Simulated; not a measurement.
# Ru4Si4Ti4, r2SCAN: a self-consistent calculation at fixed positions

Program: an electronic-structure code (development build), plane waves with its own PAW datasets. The cell is a known structure type with other elements put in, then strained and with its atoms displaced. It was generated, and needn't be a real material.

## Input

Lengths are in Å, energies in eV and positions fractional. Keys for the starting density, mixing and convergence are left out.

```yaml
crystal:
  lattice:
    - [6.302004, -0.002224, 0.034666]
    - [-0.002539, 7.211217, 0.093858]
    - [0.020691, 0.049085, 3.823434]
  atoms:
    - { symbol: Ru, position: [0.142273, 0.581501, 0.238086] }
    - { symbol: Ru, position: [0.855819, 0.466679, 0.777549] }
    - { symbol: Ru, position: [0.645168, 0.921965, 0.310562] }
    - { symbol: Ru, position: [0.358794, 0.056518, 0.743162] }
    - { symbol: Si, position: [0.730564, 0.613054, 0.198403] }
    - { symbol: Si, position: [0.242902, 0.379377, 0.731489] }
    - { symbol: Si, position: [0.228368, 0.855601, 0.246899] }
    - { symbol: Si, position: [0.731886, 0.095703, 0.785702] }
    - { symbol: Ti, position: [0.056429, 0.154923, 0.265114] }
    - { symbol: Ti, position: [0.960968, 0.853451, 0.760444] }
    - { symbol: Ti, position: [0.533308, 0.301344, 0.217859] }
    - { symbol: Ti, position: [0.508355, 0.690694, 0.807639] }
kpoints:
  mp_grid: { grid: [3, 3, 5], shift: [0.0, 0.5, 0.5] }
magnetization:
  spin_polarized: false
scf:
  occupations: { method: fermi_dirac, width: 0.0317 }
  lower_state_search: "off"
hamiltonian:
  pseudopotentials: { kind: paw }
  xc: r2scan
basis:
  ecutwfc: 500
```

## Result

- Free energy: -36141.5258 eV per cell, -3011.7938 eV per atom (its zero depends on the PAW datasets)
- Energy extrapolated to zero smearing: -36141.5115 eV per cell
- Valence electrons: 128
- k-points at the start of the run: 23
- Spin: not polarised

Electrons near each atom are the smooth valence density's integral over a sphere (radii in Å: Ru 1.40, Si 1.40, Ti 1.40). The spheres may overlap, only waves up to 11 Å⁻¹ are summed, and the values aren't ionic charges.

| Atom | Electrons |
|---|---|
| Ru 1 | 15.59 |
| Ru 2 | 15.51 |
| Ru 3 | 15.67 |
| Ru 4 | 15.53 |
| Si 5 | 4.60 |
| Si 6 | 3.79 |
| Si 7 | 4.45 |
| Si 8 | 4.16 |
| Ti 9 | 10.90 |
| Ti 10 | 11.19 |
| Ti 11 | 10.90 |
| Ti 12 | 11.23 |

Long-wave Fourier components of the smooth valence density, as its integral over the cell times exp(-iG·r), in electrons:

| h k l | d, Å | Re | Im |
|---|---|---|---|
| 0 1 0 | 7.209 | 4.70 | 6.05 |
| 1 0 0 | 6.302 | -0.89 | 1.97 |
| 1 -1 0 | 4.747 | -7.84 | -3.96 |
| 1 1 0 | 4.742 | -16.7 | -0.85 |
| 0 0 1 | 3.822 | 3.51 | 0.38 |
| 0 2 0 | 3.605 | 13.4 | -3.40 |
| 0 1 1 | 3.414 | -15.5 | 1.41 |
| 0 1 -1 | 3.341 | -0.66 | 0.06 |
| 1 0 1 | 3.284 | -4.32 | -0.60 |
| 1 0 -1 | 3.252 | 3.59 | 0.37 |
| 2 0 0 | 3.151 | 12.6 | -6.33 |
| 1 -2 0 | 3.130 | 29.3 | 3.68 |
| 1 2 0 | 3.128 | -14.3 | -0.59 |
| 1 1 1 | 3.013 | 27.0 | -6.23 |

This state isn't known to be the ground state.
